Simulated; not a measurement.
# C4O8Zn2, PBE: a self-consistent calculation at fixed positions

Program: an electronic-structure code (development build), plane waves with its own PAW datasets. The cell is a slab in vacuum. It was generated, and needn't be a real material.

## Input

Lengths are in Å, energies in eV and positions fractional. Keys for the starting density, mixing and convergence are left out.

```yaml
crystal:
  lattice:
    - [5.635272, 0.0, 0.0]
    - [-2.789789, 5.217783, 0.0]
    - [0.0, 0.0, 21.60741983]
  atoms:
    - { symbol: C, position: [0.340588, 0.668066, 0.41724163] }
    - { symbol: C, position: [0.144976, 0.823004, 0.52635843] }
    - { symbol: C, position: [0.811717, 0.648253, 0.41690876] }
    - { symbol: C, position: [0.335914, 0.159936, 0.41965852] }
    - { symbol: O, position: [0.287792, 0.652369, 0.58121108] }
    - { symbol: O, position: [0.792363, 0.136403, 0.58309124] }
    - { symbol: O, position: [0.807207, 0.635248, 0.57889692] }
    - { symbol: O, position: [0.990161, 0.500198, 0.46891768] }
    - { symbol: O, position: [0.487375, 0.475998, 0.4666306] }
    - { symbol: O, position: [0.990484, 0.981927, 0.47235787] }
    - { symbol: O, position: [0.287466, 0.124156, 0.58005161] }
    - { symbol: O, position: [0.454156, 0.975375, 0.47017431] }
    - { symbol: Zn, position: [0.796889, 0.131011, 0.49588094] }
    - { symbol: Zn, position: [0.463075, 0.457267, 0.55146542] }
kpoints:
  mp_grid: { grid: [4, 4, 1], shift: [0.0, 0.0, 0.0] }
magnetization:
  spin_polarized: false
scf:
  occupations: { method: fermi_dirac }
hamiltonian:
  pseudopotentials: { kind: paw }
  xc: pbe
basis:
  ecutwfc: 420
efield:
  axis: 3
  dipole_correction: true
```

## Result

- Free energy: -12140.9555 eV per cell, -867.2111 eV per atom (its zero depends on the PAW datasets)
- Energy extrapolated to zero smearing: -12140.8094 eV per cell
- Valence electrons: 88
- k-points at the start of the run: 10
- Spin: not polarised

Electrons near each atom are the smooth valence density's integral over a sphere (radii in Å: C 1.06, O 0.95, Zn 1.40). The spheres may overlap, only waves up to 11 Å⁻¹ are summed, and the values aren't ionic charges.

| Atom | Electrons |
|---|---|
| C 1 | 2.92 |
| C 2 | 2.98 |
| C 3 | 2.94 |
| C 4 | 2.98 |
| O 5 | 5.30 |
| O 6 | 5.25 |
| O 7 | 5.35 |
| O 8 | 5.39 |
| O 9 | 5.47 |
| O 10 | 5.49 |
| O 11 | 5.35 |
| O 12 | 5.52 |
| Zn 13 | 12.56 |
| Zn 14 | 12.47 |

Long-wave Fourier components of the smooth valence density, as its integral over the cell times exp(-iG·r), in electrons:

| h k l | d, Å | Re | Im |
|---|---|---|---|
| 0 0 1 | 21.607 | -81.5 | 5.50 |
| 0 0 2 | 10.804 | 63.9 | -9.23 |
| 0 0 3 | 7.202 | -40.4 | 9.90 |
| 0 0 4 | 5.402 | 16.9 | -7.00 |
| 0 1 0 | 5.218 | -2.52 | -3.64 |
| 0 1 1 | 5.072 | 3.27 | 2.45 |
| 0 1 -1 | 5.072 | 0.48 | 5.46 |
| 1 0 0 | 4.970 | -5.97 | 1.16 |
| 1 -1 0 | 4.947 | 3.99 | 0.48 |
| 1 0 1 | 4.843 | 5.34 | -3.02 |
| 1 0 -1 | 4.843 | 5.24 | -0.30 |
| 1 -1 1 | 4.823 | -4.03 | 0.65 |
| 1 -1 -1 | 4.823 | -2.92 | -2.59 |
| 0 1 2 | 4.699 | -2.37 | -1.66 |

This state isn't known to be the ground state.
